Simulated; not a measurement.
# Co2Dy2Si4, PBE: a self-consistent calculation at fixed positions

Program: an electronic-structure code (development build), plane waves with its own PAW datasets. The cell matches entry 1541018 of the Crystallography Open Database, at 0.982 times its volume per atom.

## Input

Lengths are in Å, energies in eV and positions fractional. Keys for the starting density, mixing and convergence are left out.

```yaml
crystal:
  lattice:
    - [1.98190805, 8.06330446, 0.0]
    - [1.98190805, -8.06330446, 0.0]
    - [0.0, 0.0, -3.91809506]
  atoms:
    - { symbol: Co, position: [0.66, 0.34, 0.25] }
    - { symbol: Co, position: [0.34, 0.66, 0.75] }
    - { symbol: Dy, position: [0.102, 0.898, 0.75] }
    - { symbol: Dy, position: [0.898, 0.102, 0.25] }
    - { symbol: Si, position: [0.473, 0.527, 0.75] }
    - { symbol: Si, position: [0.527, 0.473, 0.25] }
    - { symbol: Si, position: [0.252, 0.748, 0.25] }
    - { symbol: Si, position: [0.748, 0.252, 0.75] }
kpoints:
  mp_grid: { grid: [5, 5, 5], shift: [0.5, 0.5, 0.0] }
magnetization:
  spin_polarized: true
scf:
  occupations: { method: fermi_dirac }
hamiltonian:
  pseudopotentials: { kind: paw }
  xc: pbe
basis:
  ecutwfc: 420
```

## Result

- Free energy: -34010.5612 eV per cell, -4251.3202 eV per atom (its zero depends on the PAW datasets)
- Energy extrapolated to zero smearing: -34010.3599 eV per cell
- Valence electrons: 90
- k-points at the start of the run: 27
- Spin: collinear
- Total spin moment of the cell: about 9.8 μB

Electrons near each atom are the smooth valence density's integral over a sphere (radii in Å: Co 1.39, Dy 1.40, Si 1.40). The spheres may overlap, only waves up to 11 Å⁻¹ are summed, and the values aren't ionic charges. The spin moments are the program's own, from other spheres that don't overlap.

| Atom | Electrons | Spin moment, μB |
|---|---|---|
| Co 1 | 17.13 | 0.15 |
| Co 2 | 17.13 | 0.15 |
| Dy 3 | 17.92 | 4.76 |
| Dy 4 | 17.92 | 4.76 |
| Si 5 | 4.15 | -0.01 |
| Si 6 | 4.15 | -0.01 |
| Si 7 | 3.50 | -0.01 |
| Si 8 | 3.50 | -0.01 |

Long-wave Fourier components of the smooth valence density, as its integral over the cell times exp(-iG·r), in electrons:

| h k l | d, Å | Re | Im |
|---|---|---|---|
| 1 -1 0 | 8.063 | -3.63 | 0.00 |
| 2 -2 0 | 4.032 | -36.4 | 0.00 |
| 0 1 0 | 3.849 | 4.60 | 0.00 |
| 1 0 0 | 3.849 | 4.60 | 0.00 |
| 1 -1 1 | 3.524 | 1.06 | 0.00 |
| 1 -1 -1 | 3.524 | -1.06 | 0.00 |
| 1 -2 0 | 3.190 | 14.7 | 0.00 |
| 2 -1 0 | 3.190 | 14.7 | 0.00 |
| 2 -2 1 | 2.810 | 30.7 | 0.00 |
| 2 -2 -1 | 2.810 | -30.7 | 0.00 |
| 0 1 1 | 2.746 | -33.0 | 0.00 |
| 0 1 -1 | 2.746 | 33.0 | 0.00 |
| 1 0 1 | 2.746 | 33.0 | 0.00 |
| 1 0 -1 | 2.746 | -33.0 | 0.00 |

This state isn't known to be the ground state. An open f shell has many self-consistent states, and a run often ends in a higher one.
